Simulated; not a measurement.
# Pb2S4N4C4, a composed functional: a self-consistent calculation at fixed positions

Program: an electronic-structure code (development build), plane waves with its own PAW datasets. The cell is strained, with displaced atoms. It was generated, and needn't be a real material.

## Input

Lengths are in Å, energies in eV and positions fractional. Keys for the starting density, mixing and convergence are left out.

```yaml
crystal:
  lattice:
    - [4.960994, 3.407747, 0.166164]
    - [4.869811, -3.273529, 0.070768]
    - [0.197915, -0.114064, -7.980774]
  atoms:
    - { symbol: Pb, position: [0.917123, 0.082883, 0.751756] }
    - { symbol: Pb, position: [0.121007, 0.903665, 0.237149] }
    - { symbol: S, position: [0.75511, 0.650044, 0.667775] }
    - { symbol: S, position: [0.341654, 0.215143, 0.836795] }
    - { symbol: S, position: [0.235164, 0.334745, 0.340872] }
    - { symbol: S, position: [0.658264, 0.753269, 0.162276] }
    - { symbol: "N", position: [0.294494, 0.832435, 0.554262] }
    - { symbol: "N", position: [0.169661, 0.746935, 0.937563] }
    - { symbol: "N", position: [0.720894, 0.181303, 0.444775] }
    - { symbol: "N", position: [0.842348, 0.279686, 0.020084] }
    - { symbol: C, position: [0.496631, 0.754959, 0.613268] }
    - { symbol: C, position: [0.243618, 0.516766, 0.897935] }
    - { symbol: C, position: [0.53283, 0.251692, 0.395951] }
    - { symbol: C, position: [0.73472, 0.507093, 0.121379] }
kpoints:
  mp_grid: { grid: [3, 4, 3], shift: [0.5, 0.0, 0.5] }
magnetization:
  spin_polarized: false
scf:
  occupations: { method: cold, width: 0.222 }
  lower_state_search: "off"
hamiltonian:
  pseudopotentials: { kind: paw }
  xc: { exchange: b88, correlation: pbe }
basis:
  ecutwfc: 420
```

## Result

- Free energy: -30061.2942 eV per cell, -2147.2353 eV per atom (its zero depends on the PAW datasets)
- Energy extrapolated to zero smearing: -30061.2942 eV per cell
- Valence electrons: 88
- k-points at the start of the run: 19
- Spin: not polarised

Electrons near each atom are the smooth valence density's integral over a sphere (radii in Å: Pb 1.40, S 1.32, N 1.02, C 1.06). The spheres may overlap, only waves up to 11 Å⁻¹ are summed, and the values aren't ionic charges.

| Atom | Electrons |
|---|---|
| Pb 1 | 11.82 |
| Pb 2 | 11.76 |
| S 3 | 5.93 |
| S 4 | 5.44 |
| S 5 | 5.49 |
| S 6 | 6.14 |
| N 7 | 5.22 |
| N 8 | 5.06 |
| N 9 | 5.45 |
| N 10 | 4.72 |
| C 11 | 4.95 |
| C 12 | 4.23 |
| C 13 | 4.96 |
| C 14 | 4.42 |

Long-wave Fourier components of the smooth valence density, as the integral over the cell of the density times exp(-iG·r), in electrons:

| h k l | d, Å | Re | Im |
|---|---|---|---|
| 0 0 1 | 7.981 | 1.19 | 1.27 |
| 1 0 0 | 5.596 | 9.19 | -1.65 |
| 0 1 0 | 5.454 | 11.4 | 0.89 |
| 1 1 0 | 4.915 | 20.2 | -4.59 |
| 1 0 -1 | 4.632 | 13.1 | -2.59 |
| 0 1 1 | 4.554 | -2.36 | 2.43 |
| 1 0 1 | 4.533 | 4.25 | 0.80 |
| 0 1 -1 | 4.454 | -8.67 | -0.38 |
| 1 1 1 | 4.188 | 0.40 | -0.13 |
| 1 1 -1 | 4.183 | 1.42 | -0.98 |
| 0 0 2 | 3.990 | -10.2 | 0.42 |
| 1 -1 0 | 3.339 | 1.21 | -1.79 |
| 1 0 -2 | 3.285 | -21.9 | 0.71 |
| 0 1 2 | 3.258 | 4.41 | -2.08 |

This state isn't known to be the ground state.
